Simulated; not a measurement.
# NdNi, a composed functional: a self-consistent calculation at fixed positions

Program: an electronic-structure code (development build), plane waves with its own PAW datasets. The cell is a known structure type with other elements put in, at an estimated volume. It was generated, and needn't be a real material.

## Input

Lengths are in Å, energies in eV and positions fractional. Keys for the starting density, mixing and convergence are left out.

```yaml
crystal:
  lattice:
    - [0.0, 2.788178, 2.788178]
    - [2.788178, 0.0, 2.788178]
    - [2.788178, 2.788178, 0.0]
  atoms:
    - { symbol: Nd, position: [0.0, 0.0, 0.0] }
    - { symbol: Ni, position: [0.5, 0.5, 0.5] }
kpoints:
  mp_grid: { grid: [3, 3, 3], shift: [0, 0, 0] }
magnetization:
  spin_polarized: false
scf:
  occupations: { method: fermi_dirac }
hamiltonian:
  pseudopotentials: { kind: paw }
  xc:
    exchange: pbe
    correlation: pbe
    exx: { coeff: 0.416, omega: 0.313 }
basis:
  ecutwfc: 420
```

## Result

The hybrid ran on the mesh above. Its free energy and density were then corrected to a 6×6×6 mesh, by adding the change that a PBE run showed between the two meshes.

- Free energy: -13168.1338 eV per cell, -6584.0669 eV per atom (its zero depends on the PAW datasets)
- Valence electrons: 32
- Spin: not polarised

Electrons near each atom are the smooth valence density's integral over a sphere (radii in Å: Nd 1.40, Ni 1.38). The spheres may overlap, only waves up to 11 Å⁻¹ are summed, and the values aren't ionic charges.

| Atom | Electrons |
|---|---|
| Nd 1 | 11.56 |
| Ni 2 | 17.71 |

Long-wave Fourier components of the smooth valence density, as the integral over the cell of the density times exp(-iG·r), in electrons:

| h k l | d, Å | Re | Im |
|---|---|---|---|
| 0 0 1 | 3.220 | -7.13 | 0.00 |
| 0 1 0 | 3.220 | -7.13 | 0.00 |
| 1 0 0 | 3.220 | -7.11 | 0.00 |
| 1 1 1 | 3.220 | -7.11 | 0.00 |
| 0 1 1 | 2.788 | 19.2 | 0.00 |
| 1 0 1 | 2.788 | 19.1 | 0.00 |
| 1 1 0 | 2.788 | 19.2 | 0.00 |
| 0 1 -1 | 1.972 | 13.5 | 0.00 |
| 1 0 -1 | 1.972 | 13.5 | 0.00 |
| 1 1 2 | 1.972 | 13.5 | 0.00 |
| 1 2 1 | 1.972 | 13.5 | 0.00 |
| 1 -1 0 | 1.972 | 13.5 | 0.00 |
| 2 1 1 | 1.972 | 13.5 | 0.00 |
| 0 1 2 | 1.681 | -7.18 | 0.00 |

A later search on this cell and these settings reached a lower state, so the state above isn't the ground state. Spin polarisation was switched off, and a magnetic state may lie much lower.
